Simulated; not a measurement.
# Y3Ag3Zn3, PBE: a self-consistent calculation at fixed positions

Program: an electronic-structure code (development build), plane waves with its own PAW datasets. The cell is disordered. It was generated, and needn't be a real material.

## Input

Lengths are in Å, energies in eV and positions fractional. Keys for the starting density, mixing and convergence are left out.

```yaml
crystal:
  lattice:
    - [5.261992, 0.403112, 0.812078]
    - [-0.863285, 7.43914, 0.266925]
    - [-1.290874, -0.477964, 5.434454]
  atoms:
    - { symbol: "Y", position: [0.858163, 0.067465, 0.845682] }
    - { symbol: "Y", position: [0.39551, 0.782554, 0.61257] }
    - { symbol: "Y", position: [0.648637, 0.515809, 0.046235] }
    - { symbol: Ag, position: [0.16039, 0.374029, 0.251669] }
    - { symbol: Ag, position: [0.381689, 0.049449, 0.124569] }
    - { symbol: Ag, position: [0.883916, 0.575688, 0.567407] }
    - { symbol: Zn, position: [0.250339, 0.329666, 0.724662] }
    - { symbol: Zn, position: [0.606258, 0.276235, 0.458536] }
    - { symbol: Zn, position: [0.186617, 0.714048, 0.109672] }
kpoints:
  mp_grid: { grid: [4, 3, 3], shift: [0.5, 0.0, 0.5] }
magnetization:
  spin_polarized: false
scf:
  occupations: { method: fermi_dirac }
  lower_state_search: "off"
hamiltonian:
  pseudopotentials: { kind: paw }
  xc: pbe
basis:
  ecutwfc: 420
```

## Result

- Free energy: -44274.6739 eV per cell, -4919.4082 eV per atom (its zero depends on the PAW datasets)
- Energy extrapolated to zero smearing: -44274.5576 eV per cell
- Valence electrons: 126
- k-points at the start of the run: 18
- Spin: not polarised

Electrons near each atom are the smooth valence density's integral over a sphere (radii in Å: Y 1.40, Ag 1.40, Zn 1.40). The spheres may overlap, only waves up to 11 Å⁻¹ are summed, and the values aren't ionic charges.

| Atom | Electrons |
|---|---|
| Y 1 | 8.75 |
| Y 2 | 8.78 |
| Y 3 | 8.82 |
| Ag 4 | 18.11 |
| Ag 5 | 18.05 |
| Ag 6 | 18.07 |
| Zn 7 | 11.18 |
| Zn 8 | 11.25 |
| Zn 9 | 11.20 |

Long-wave Fourier components of the smooth valence density, as its integral over the cell times exp(-iG·r), in electrons:

| h k l | d, Å | Re | Im |
|---|---|---|---|
| 0 1 0 | 7.487 | -19.9 | -13.5 |
| 0 0 1 | 5.583 | -0.84 | -10.6 |
| 1 0 0 | 5.316 | -1.55 | -19.8 |
| 0 1 -1 | 4.534 | 26.7 | 1.64 |
| 0 1 1 | 4.420 | 12.5 | 2.66 |
| 1 -1 0 | 4.409 | -14.3 | -12.1 |
| 1 1 0 | 4.264 | -23.9 | 0.81 |
| 1 0 -1 | 4.029 | 13.3 | -21.0 |
| 0 2 0 | 3.744 | 2.19 | -2.50 |
| 1 0 1 | 3.693 | -22.8 | -10.9 |
| 1 -1 -1 | 3.559 | 9.76 | -6.57 |
| 1 1 -1 | 3.537 | 7.24 | -10.9 |
| 1 -1 1 | 3.369 | -1.68 | 16.3 |
| 1 1 1 | 3.258 | 8.26 | 4.50 |

This state isn't known to be the ground state.
